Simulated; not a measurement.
# Bi2Na2Eu2, PBE: a self-consistent calculation at fixed positions

Program: an electronic-structure code (development build), plane waves with its own PAW datasets. The cell is a known structure type with other elements put in, then strained and with its atoms displaced. It was generated, and needn't be a real material.

## Input

Lengths are in Å, energies in eV and positions fractional. Keys for the starting density, mixing and convergence are left out.

```yaml
crystal:
  lattice:
    - [4.766389, 0.028997, 0.169558]
    - [-2.358082, 4.515497, -0.163043]
    - [0.282968, -0.150817, 8.168426]
  atoms:
    - { symbol: Bi, position: [0.327725, 0.667427, 0.252291] }
    - { symbol: Bi, position: [0.684448, 0.360299, 0.745622] }
    - { symbol: Na, position: [0.313476, 0.648143, 0.772111] }
    - { symbol: Na, position: [0.673671, 0.347537, 0.238434] }
    - { symbol: Eu, position: [0.015811, 0.99839, 0.004801] }
    - { symbol: Eu, position: [0.00467, 0.021069, 0.488192] }
kpoints:
  mp_grid: { grid: [4, 4, 3], shift: [0.0, 0.0, 0.5] }
magnetization:
  spin_polarized: true
scf:
  occupations: { method: gaussian, width: 0.163 }
hamiltonian:
  pseudopotentials: { kind: paw }
  xc: pbe
basis:
  ecutwfc: 420
```

## Result

- Free energy: -45301.9491 eV per cell, -7550.3248 eV per atom (its zero depends on the PAW datasets)
- Energy extrapolated to zero smearing: -45301.9321 eV per cell
- Valence electrons: 82
- k-points at the start of the run: 26
- Spin: collinear
- Total spin moment of the cell: about 14.0 μB

Electrons near each atom are the smooth valence density's integral over a sphere (radii in Å: Bi 1.40, Na 1.40, Eu 1.40). The spheres may overlap, only waves up to 11 Å⁻¹ are summed, and the values aren't ionic charges. The spin moments are the program's own, from other spheres that don't overlap.

| Atom | Electrons | Spin moment, μB |
|---|---|---|
| Bi 1 | 13.04 | -0.06 |
| Bi 2 | 13.03 | -0.05 |
| Na 3 | 8.50 | 0.00 |
| Na 4 | 8.49 | 0.01 |
| Eu 5 | 14.79 | 6.87 |
| Eu 6 | 14.78 | 6.87 |

Long-wave Fourier components of the smooth valence density, as its integral over the cell times exp(-iG·r), in electrons:

| h k l | d, Å | Re | Im |
|---|---|---|---|
| 0 0 1 | 8.149 | 1.25 | -1.65 |
| 0 1 0 | 4.527 | 3.79 | -0.57 |
| 1 0 0 | 4.235 | 8.95 | -1.49 |
| 1 -1 0 | 4.188 | 6.73 | -0.79 |
| 0 0 2 | 4.075 | -11.4 | 1.74 |
| 0 1 -1 | 4.020 | -5.59 | 5.04 |
| 0 1 1 | 3.898 | 4.22 | -0.67 |
| 1 -1 1 | 3.850 | 4.35 | -2.64 |
| 1 0 1 | 3.830 | -5.50 | -1.38 |
| 1 0 -1 | 3.690 | 4.10 | -1.38 |
| 1 -1 -1 | 3.611 | -4.68 | -1.20 |
| 0 1 -2 | 3.085 | 39.2 | -2.25 |
| 1 -1 2 | 3.043 | 30.4 | 1.10 |
| 1 0 2 | 3.006 | 34.8 | -0.79 |

This state isn't known to be the ground state.
